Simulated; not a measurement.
# Tb2Cd6, r2SCAN +U: a self-consistent calculation at fixed positions

Program: an electronic-structure code (development build), plane waves with its own PAW datasets. The cell matches entry 1524115 of the Crystallography Open Database, at 0.994 times its volume per atom.

## Input

Lengths are in Å, energies in eV and positions fractional. Keys for the starting density, mixing and convergence are left out.

```yaml
crystal:
  lattice:
    - [6.57207576, 0.0, 0.0]
    - [-3.28603788, 5.69158728, 0.0]
    - [0.0, 0.0, 4.91533381]
  atoms:
    - { symbol: Tb, position: [0.3333, 0.6667, 0.25], spin: 6.0 }
    - { symbol: Tb, position: [0.6666, 0.3333, 0.75], spin: -6.0 }
    - { symbol: Cd, position: [0.833, 0.666, 0.25] }
    - { symbol: Cd, position: [0.167, 0.833, 0.75] }
    - { symbol: Cd, position: [0.334, 0.167, 0.25] }
    - { symbol: Cd, position: [0.167, 0.334, 0.75] }
    - { symbol: Cd, position: [0.833, 0.167, 0.25] }
    - { symbol: Cd, position: [0.666, 0.833, 0.75] }
kpoints:
  mp_grid: { grid: [3, 3, 4], shift: [0.0, 0.0, 0.5] }
magnetization:
  spin_polarized: true
scf:
  occupations: { method: fermi_dirac }
hamiltonian:
  pseudopotentials: { kind: paw }
  xc: r2scan
  hubbard:
    projectors: all-electron-ortho-atomic
    sites: [{ species: Tb, l: f, u_eff: 6.67 }]
basis:
  ecutwfc: 500
```

## Result

- Free energy: -69525.1291 eV per cell, -8690.6411 eV per atom (its zero depends on the PAW datasets)
- Energy extrapolated to zero smearing: -69525.0894 eV per cell
- Valence electrons: 158
- k-points at the start of the run: 10
- Spin: collinear
- Total spin moment of the cell: about 0.0 μB

Electrons near each atom are the smooth valence density's integral over a sphere (radii in Å: Tb 1.40, Cd 1.40). The spheres may overlap, only waves up to 11 Å⁻¹ are summed, and the values aren't ionic charges. The spin moments are the program's own, from other spheres that don't overlap.

| Atom | Electrons | Spin moment, μB |
|---|---|---|
| Tb 1 | 16.69 | 6.24 |
| Tb 2 | 16.69 | -6.24 |
| Cd 3 | 18.81 | 0.00 |
| Cd 4 | 18.81 | 0.00 |
| Cd 5 | 18.81 | 0.00 |
| Cd 6 | 18.81 | 0.00 |
| Cd 7 | 18.81 | 0.00 |
| Cd 8 | 18.81 | 0.00 |

Long-wave Fourier components of the smooth valence density, as the integral over the cell of the density times exp(-iG·r), in electrons:

| h k l | d, Å | Re | Im |
|---|---|---|---|
| 0 1 0 | 5.692 | 1.37 | 0.00 |
| 1 0 0 | 5.692 | 1.36 | -0.01 |
| 1 -1 0 | 5.692 | 1.36 | -0.01 |
| 0 1 1 | 3.720 | -3.63 | 0.00 |
| 0 1 -1 | 3.720 | 3.63 | 0.00 |
| 1 0 1 | 3.720 | 3.63 | -0.01 |
| 1 0 -1 | 3.720 | -3.63 | 0.01 |
| 1 -1 1 | 3.720 | -3.63 | 0.01 |
| 1 -1 -1 | 3.720 | 3.63 | -0.01 |
| 1 1 0 | 3.286 | -4.27 | 0.01 |
| 1 -2 0 | 3.286 | -4.27 | 0.01 |
| 2 -1 0 | 3.286 | -4.27 | 0.02 |
| 0 2 0 | 2.846 | -49.8 | 0.00 |
| 2 0 0 | 2.846 | -49.8 | -0.01 |

This state isn't known to be the ground state. An open f shell has many self-consistent states, and a run often ends in a higher one.
